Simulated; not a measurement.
# Se8SnMo6, PBE: a self-consistent calculation at fixed positions

Program: an electronic-structure code (development build), plane waves with its own PAW datasets. The cell is a known structure type with other elements put in, then strained and with its atoms displaced. It was generated, and needn't be a real material.

## Input

Lengths are in Å, energies in eV and positions fractional. Keys for the starting density, mixing and convergence are left out.

```yaml
crystal:
  lattice:
    - [6.7621, -0.130117, -0.097731]
    - [-0.094704, 6.671068, 0.207561]
    - [-0.062995, 0.242143, 6.94623]
  atoms:
    - { symbol: Se, position: [0.385792, 0.129612, 0.75923] }
    - { symbol: Se, position: [0.742396, 0.385001, 0.125479] }
    - { symbol: Se, position: [0.146509, 0.729503, 0.364199] }
    - { symbol: Se, position: [0.637414, 0.87878, 0.242162] }
    - { symbol: Se, position: [0.254783, 0.62457, 0.881811] }
    - { symbol: Se, position: [0.898647, 0.262658, 0.642054] }
    - { symbol: Se, position: [0.261766, 0.24727, 0.236168] }
    - { symbol: Se, position: [0.759941, 0.740751, 0.786328] }
    - { symbol: Sn, position: [0.975937, 0.97954, 0.008699] }
    - { symbol: Mo, position: [0.242969, 0.408837, 0.558769] }
    - { symbol: Mo, position: [0.565602, 0.229351, 0.39546] }
    - { symbol: Mo, position: [0.40689, 0.561759, 0.224804] }
    - { symbol: Mo, position: [0.777538, 0.59555, 0.42364] }
    - { symbol: Mo, position: [0.438025, 0.766959, 0.577275] }
    - { symbol: Mo, position: [0.590151, 0.446583, 0.770528] }
kpoints:
  mp_grid: { grid: [3, 3, 3], shift: [0.5, 0.0, 0.0] }
magnetization:
  spin_polarized: false
scf:
  occupations: { method: fermi_dirac }
  lower_state_search: "off"
hamiltonian:
  pseudopotentials: { kind: paw }
  xc: pbe
basis:
  ecutwfc: 420
```

## Result

- Free energy: -79517.5724 eV per cell, -5301.1715 eV per atom (its zero depends on the PAW datasets)
- Energy extrapolated to zero smearing: -79517.4438 eV per cell
- Valence electrons: 226
- k-points at the start of the run: 14
- Spin: not polarised

Electrons near each atom are the smooth valence density's integral over a sphere (radii in Å: Se 1.40, Sn 1.40, Mo 1.40). The spheres may overlap, only waves up to 11 Å⁻¹ are summed, and the values aren't ionic charges.

| Atom | Electrons |
|---|---|
| Se 1 | 15.18 |
| Se 2 | 15.25 |
| Se 3 | 15.41 |
| Se 4 | 15.26 |
| Se 5 | 15.12 |
| Se 6 | 15.12 |
| Se 7 | 15.52 |
| Se 8 | 15.38 |
| Sn 9 | 12.04 |
| Mo 10 | 12.92 |
| Mo 11 | 12.87 |
| Mo 12 | 13.09 |
| Mo 13 | 12.73 |
| Mo 14 | 12.80 |
| Mo 15 | 12.96 |

Long-wave Fourier components of the smooth valence density, as its integral over the cell times exp(-iG·r), in electrons:

| h k l | d, Å | Re | Im |
|---|---|---|---|
| 0 0 1 | 6.934 | -18.9 | -4.06 |
| 1 0 0 | 6.758 | -29.7 | 0.25 |
| 0 1 0 | 6.657 | -32.7 | 2.43 |
| 0 1 1 | 4.967 | 12.3 | 2.16 |
| 1 0 -1 | 4.894 | 10.4 | 2.83 |
| 1 -1 0 | 4.821 | 11.9 | 0.40 |
| 1 0 1 | 4.787 | 7.66 | 8.62 |
| 1 1 0 | 4.668 | 5.86 | 4.78 |
| 0 1 -1 | 4.653 | 9.28 | 3.29 |
| 1 -1 -1 | 4.081 | 16.3 | -3.94 |
| 1 1 1 | 3.928 | 27.7 | 2.22 |
| 1 -1 1 | 3.847 | 14.6 | -2.11 |
| 1 1 -1 | 3.818 | 4.31 | 4.56 |
| 0 0 2 | 3.467 | -38.2 | 4.59 |

This state isn't known to be the ground state.
